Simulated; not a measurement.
# Bi4In2CdS9, PBE: a self-consistent calculation at fixed positions

Program: an electronic-structure code (development build), plane waves with its own PAW datasets. The cell is a known structure type with other elements put in, at an estimated volume. It was generated, and needn't be a real material.

## Input

Lengths are in Å, energies in eV and positions fractional. Keys for the starting density, mixing and convergence are left out.

```yaml
crystal:
  lattice:
    - [0.0, 3.931756, 0.0]
    - [6.448041, -1.965878, 0.0]
    - [2.545771, 0.0, -14.631848]
  atoms:
    - { symbol: Bi, position: [0.74841, 0.49682, 0.87418] }
    - { symbol: Bi, position: [0.25159, 0.50318, 0.12582] }
    - { symbol: Bi, position: [0.34673, 0.69346, 0.56472] }
    - { symbol: Bi, position: [0.65327, 0.30654, 0.43528] }
    - { symbol: In, position: [0.04613, 0.09226, 0.68288] }
    - { symbol: In, position: [0.95387, 0.90774, 0.31712] }
    - { symbol: Cd, position: [0.0, 0.0, 0.0] }
    - { symbol: S, position: [0.6358, 0.2716, 0.0361] }
    - { symbol: S, position: [0.3642, 0.7284, 0.9639] }
    - { symbol: S, position: [0.1138, 0.2276, 0.844] }
    - { symbol: S, position: [0.8862, 0.7724, 0.156] }
    - { symbol: S, position: [0.0, 0.0, 0.5] }
    - { symbol: S, position: [0.7064, 0.4128, 0.6146] }
    - { symbol: S, position: [0.2936, 0.5872, 0.3854] }
    - { symbol: S, position: [0.4085, 0.817, 0.7266] }
    - { symbol: S, position: [0.5915, 0.183, 0.2734] }
kpoints:
  mp_grid: { grid: [5, 3, 2], shift: [0.5, 0.0, 0.0] }
magnetization:
  spin_polarized: false
scf:
  occupations: { method: cold, width: 0.013 }
  lower_state_search: "off"
hamiltonian:
  pseudopotentials: { kind: paw }
  xc: pbe
basis:
  ecutwfc: 420
```

## Result

- Free energy: -77160.5970 eV per cell, -4822.5373 eV per atom (its zero depends on the PAW datasets)
- Energy extrapolated to zero smearing: -77160.5970 eV per cell
- Valence electrons: 160
- k-points at the start of the run: 16
- Spin: not polarised

Electrons near each atom are the smooth valence density's integral over a sphere (radii in Å: Bi 1.40, In 1.40, Cd 1.40, S 1.32). The spheres may overlap, only waves up to 11 Å⁻¹ are summed, and the values aren't ionic charges.

| Atom | Electrons |
|---|---|
| Bi 1 | 12.68 |
| Bi 2 | 12.68 |
| Bi 3 | 12.75 |
| Bi 4 | 12.75 |
| In 5 | 11.36 |
| In 6 | 11.36 |
| Cd 7 | 18.73 |
| S 8 | 5.33 |
| S 9 | 5.33 |
| S 10 | 5.34 |
| S 11 | 5.34 |
| S 12 | 5.32 |
| S 13 | 5.32 |
| S 14 | 5.32 |
| S 15 | 5.29 |
| S 16 | 5.29 |

Long-wave Fourier components of the smooth valence density, as its integral over the cell times exp(-iG·r), in electrons:

| h k l | d, Å | Re | Im |
|---|---|---|---|
| 0 0 1 | 14.632 | 4.57 | 0.00 |
| 0 0 2 | 7.316 | 22.8 | 0.00 |
| 0 1 0 | 6.353 | 3.43 | 0.00 |
| 0 1 1 | 6.230 | 3.59 | 0.00 |
| 0 1 -1 | 5.493 | -1.27 | 0.00 |
| 0 1 2 | 5.264 | 8.44 | 0.00 |
| 0 0 3 | 4.877 | 14.9 | 0.00 |
| 0 1 -2 | 4.435 | -9.84 | 0.00 |
| 0 1 3 | 4.235 | 25.9 | 0.00 |
| 1 0 0 | 3.756 | 17.4 | 0.00 |
| 1 -1 0 | 3.756 | 17.4 | 0.00 |
| 1 0 1 | 3.683 | 16.9 | 0.00 |
| 1 -1 -1 | 3.683 | 16.9 | 0.00 |
| 0 0 4 | 3.658 | -4.85 | 0.00 |

This state isn't known to be the ground state.
